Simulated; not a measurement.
# Ge4Y2Cd4, PBE: a self-consistent calculation at fixed positions

Program: an electronic-structure code (development build), plane waves with its own PAW datasets. The cell is a known structure type with other elements put in, then strained and with its atoms displaced. It was generated, and needn't be a real material.

## Input

Lengths are in Å, energies in eV and positions fractional. Keys for the starting density, mixing and convergence are left out.

```yaml
crystal:
  lattice:
    - [4.57763, 0.014771, -0.064495]
    - [0.014771, 4.562212, 0.004848]
    - [-0.159151, 0.011964, 11.222755]
  atoms:
    - { symbol: Ge, position: [0.206755, 0.284387, 0.365078] }
    - { symbol: Ge, position: [0.790118, 0.768608, 0.644707] }
    - { symbol: "Y", position: [0.266229, 0.211644, 0.755846] }
    - { symbol: "Y", position: [0.748564, 0.734151, 0.238235] }
    - { symbol: Cd, position: [0.21203, 0.226196, 0.099792] }
    - { symbol: Cd, position: [0.814974, 0.684204, 0.903483] }
    - { symbol: Ge, position: [0.753309, 0.292069, 0.98472] }
    - { symbol: Ge, position: [0.211904, 0.726141, 0.982754] }
    - { symbol: Cd, position: [0.740627, 0.21781, 0.492597] }
    - { symbol: Cd, position: [0.265888, 0.758483, 0.468042] }
kpoints:
  mp_grid: { grid: [4, 4, 2], shift: [0.5, 0.0, 0.0] }
magnetization:
  spin_polarized: false
scf:
  occupations: { method: fermi_dirac }
  lower_state_search: "off"
hamiltonian:
  pseudopotentials: { kind: paw }
  xc: pbe
basis:
  ecutwfc: 420
```

## Result

- Free energy: -57890.3470 eV per cell, -5789.0347 eV per atom (its zero depends on the PAW datasets)
- Energy extrapolated to zero smearing: -57890.2741 eV per cell
- Valence electrons: 158
- k-points at the start of the run: 16
- Spin: not polarised

Electrons near each atom are the smooth valence density's integral over a sphere (radii in Å: Ge 1.40, Y 1.40, Cd 1.40). The spheres may overlap, only waves up to 11 Å⁻¹ are summed, and the values aren't ionic charges.

| Atom | Electrons |
|---|---|
| Ge 1 | 12.99 |
| Ge 2 | 12.78 |
| Y 3 | 8.68 |
| Y 4 | 8.68 |
| Cd 5 | 18.96 |
| Cd 6 | 19.66 |
| Ge 7 | 13.57 |
| Ge 8 | 13.61 |
| Cd 9 | 18.81 |
| Cd 10 | 18.86 |

Long-wave Fourier components of the smooth valence density, as its integral over the cell times exp(-iG·r), in electrons:

| h k l | d, Å | Re | Im |
|---|---|---|---|
| 0 0 1 | 11.219 | 4.07 | -1.76 |
| 0 0 2 | 5.610 | 48.2 | 12.9 |
| 1 0 0 | 4.576 | 16.1 | -0.46 |
| 0 1 0 | 4.562 | -4.86 | -0.27 |
| 1 0 -1 | 4.280 | 32.8 | -1.21 |
| 0 1 1 | 4.229 | -30.1 | -0.46 |
| 0 1 -1 | 4.223 | 7.55 | 0.65 |
| 1 0 1 | 4.196 | -12.9 | 1.50 |
| 0 0 3 | 3.740 | 1.37 | -5.89 |
| 1 0 -2 | 3.596 | 3.71 | -1.74 |
| 0 1 2 | 3.543 | -12.5 | -13.1 |
| 0 1 -2 | 3.535 | 6.76 | 9.37 |
| 1 0 2 | 3.498 | 2.77 | 2.87 |
| 1 1 0 | 3.241 | -11.0 | -1.27 |

This state isn't known to be the ground state.
